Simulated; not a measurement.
# S4Li2Cu2, r2SCAN: a self-consistent calculation at fixed positions

Program: an electronic-structure code (development build), plane waves with its own PAW datasets. The cell is a known structure type with other elements put in, at an estimated volume. It was generated, and needn't be a real material.

## Input

Lengths are in Å, energies in eV and positions fractional. Keys for the starting density, mixing and convergence are left out.

```yaml
crystal:
  lattice:
    - [0.0, 0.0, 5.2002159]
    - [6.018768, 0.0, 0.0]
    - [3.009384, 5.21466101, -2.60010745]
  atoms:
    - { symbol: S, position: [0.865, 0.085, 0.23], spin: 0.0 }
    - { symbol: S, position: [0.635, 0.915, 0.77], spin: 0.0 }
    - { symbol: S, position: [0.135, 0.315, 0.77], spin: 0.0 }
    - { symbol: S, position: [0.365, 0.685, 0.23], spin: 0.0 }
    - { symbol: Li, position: [0.28, 0.72, 0.56], spin: 0.0 }
    - { symbol: Li, position: [0.72, 0.28, 0.44], spin: 0.0 }
    - { symbol: Cu, position: [0.0, 0.0, 0.0], spin: 1.0 }
    - { symbol: Cu, position: [0.5, 0.0, 0.0], spin: 1.0 }
kpoints:
  mp_grid: { grid: [4, 4, 4], shift: [0.0, 0.0, 0.0] }
magnetization:
  spin_polarized: true
scf:
  occupations: { method: fermi_dirac }
hamiltonian:
  pseudopotentials: { kind: paw }
  xc: r2scan
basis:
  ecutwfc: 500
```

## Result

- Free energy: -17298.7135 eV per cell, -2162.3392 eV per atom (its zero depends on the PAW datasets)
- Energy extrapolated to zero smearing: -17298.5955 eV per cell
- Valence electrons: 68
- k-points at the start of the run: 18
- Spin: collinear
- Total spin moment of the cell: about 0.4 μB

Electrons near each atom are the smooth valence density's integral over a sphere (radii in Å: S 1.32, Li 1.40, Cu 1.40). The spheres may overlap, only waves up to 11 Å⁻¹ are summed, and the values aren't ionic charges. The spin moments are the program's own, from other spheres that don't overlap.

| Atom | Electrons | Spin moment, μB |
|---|---|---|
| S 1 | 5.44 | 0.04 |
| S 2 | 5.44 | 0.04 |
| S 3 | 5.44 | 0.04 |
| S 4 | 5.44 | 0.04 |
| Li 5 | 2.72 | 0.00 |
| Li 6 | 2.72 | 0.00 |
| Cu 7 | 19.41 | 0.04 |
| Cu 8 | 19.39 | 0.07 |

Long-wave Fourier components of the smooth valence density, as its integral over the cell times exp(-iG·r), in electrons:

| h k l | d, Å | Re | Im |
|---|---|---|---|
| 0 0 1 | 5.215 | 32.1 | 0.00 |
| 0 1 0 | 5.213 | 37.6 | 0.00 |
| 0 1 1 | 5.213 | 37.6 | 0.00 |
| 1 0 -1 | 4.654 | -0.80 | 0.00 |
| 1 0 0 | 4.654 | -0.80 | 0.00 |
| 1 1 0 | 3.935 | 4.15 | 0.00 |
| 1 -1 -1 | 3.935 | 4.15 | 0.00 |
| 1 1 -1 | 3.141 | -3.47 | 10.6 |
| 1 -1 -2 | 3.141 | -3.47 | -10.6 |
| 1 1 1 | 3.141 | -3.47 | -10.6 |
| 1 -1 0 | 3.141 | -3.47 | 10.6 |
| 0 1 2 | 3.010 | 28.9 | 0.00 |
| 0 1 -1 | 3.010 | 28.9 | 0.00 |
| 0 2 1 | 3.009 | 24.4 | 0.00 |

This state isn't known to be the ground state.
